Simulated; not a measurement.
# Cr2Se2, PBE with spin-orbit coupling: a self-consistent calculation at fixed positions

Program: an electronic-structure code (development build), plane waves with its own PAW datasets. The cell is a known structure type with other elements put in, at an estimated volume. It was generated, and needn't be a real material.

## Input

Lengths are in Å, energies in eV and positions fractional. Keys for the starting density, mixing and convergence are left out.

```yaml
crystal:
  lattice:
    - [0.0, 2.81530209, 2.81530209]
    - [5.63060418, 0.0, 5.63060418]
    - [2.81530209, 2.81530209, 0.0]
  atoms:
    - { symbol: Cr, position: [0.25, 0.125, 0.25], spin: 3, spin_axis: [0.70711, 0.70711, 0.0] }
    - { symbol: Cr, position: [0.25, 0.625, 0.25], spin: -3, spin_axis: [0.70711, 0.70711, 0.0] }
    - { symbol: Se, position: [0.0, 0.0, 0.0] }
    - { symbol: Se, position: [0.0, 0.5, 0.0] }
kpoints:
  mp_grid: { grid: [6, 3, 6], shift: [0.0, 0.5, 0.0] }
magnetization:
  noncollinear: true
  spin_orbit: true
scf:
  occupations: { method: fermi_dirac }
hamiltonian:
  pseudopotentials: { kind: paw_fr }
  xc: pbe
basis:
  ecutwfc: 420
```

## Result

- Free energy: -17694.7305 eV per cell, -4423.6826 eV per atom (its zero depends on the PAW datasets)
- Energy extrapolated to zero smearing: -17694.6682 eV per cell
- Valence electrons: 60
- k-points at the start of the run: 108 (the crystal's symmetry wasn't imposed)
- Spin: spinor wavefunctions
- Total spin moment of the cell: about (0.0, 0.0, 0.0) μB

Electrons near each atom are the smooth valence density's integral over a sphere (radii in Å: Cr 1.40, Se 1.40). The spheres may overlap, only waves up to 11 Å⁻¹ are summed, and the values aren't ionic charges. The spin moments are the program's own, under a smooth weight round each atom that overlaps its neighbours', so an atom can show some of a neighbour's spin and they needn't add up to the total.

| Atom | Electrons | Spin moment (x, y, z), μB |
|---|---|---|
| Cr 1 | 13.27 | 2.11, 2.11, 0.00 |
| Cr 2 | 13.27 | -2.11, -2.11, 0.00 |
| Se 3 | 15.25 | 0.00, 0.00, 0.00 |
| Se 4 | 15.25 | 0.00, 0.00, 0.00 |

Long-wave Fourier components of the smooth valence density, as the integral over the cell of the density times exp(-iG·r), in electrons:

| h k l | d, Å | Re | Im |
|---|---|---|---|
| 0 0 1 | 3.251 | 22.9 | -19.7 |
| 0 2 0 | 3.251 | 22.9 | -19.6 |
| 1 0 0 | 3.251 | 22.9 | -19.7 |
| 1 2 1 | 3.251 | 22.9 | 19.7 |
| 0 2 1 | 2.815 | 2.90 | -0.03 |
| 1 0 1 | 2.815 | 2.90 | 0.03 |
| 1 2 0 | 2.815 | 2.90 | -0.03 |
| 0 2 -1 | 1.991 | 28.8 | 0.00 |
| 1 0 -1 | 1.991 | 28.8 | 0.00 |
| 1 2 2 | 1.991 | 28.8 | 0.00 |
| 1 -2 0 | 1.991 | 28.8 | 0.00 |
| 1 4 1 | 1.991 | 28.8 | 0.00 |
| 2 2 1 | 1.991 | 28.8 | 0.00 |
| 0 2 2 | 1.698 | 12.9 | 11.0 |

A later search on this cell and these settings reached a state 6.6 meV per atom lower, so the state above isn't the ground state.
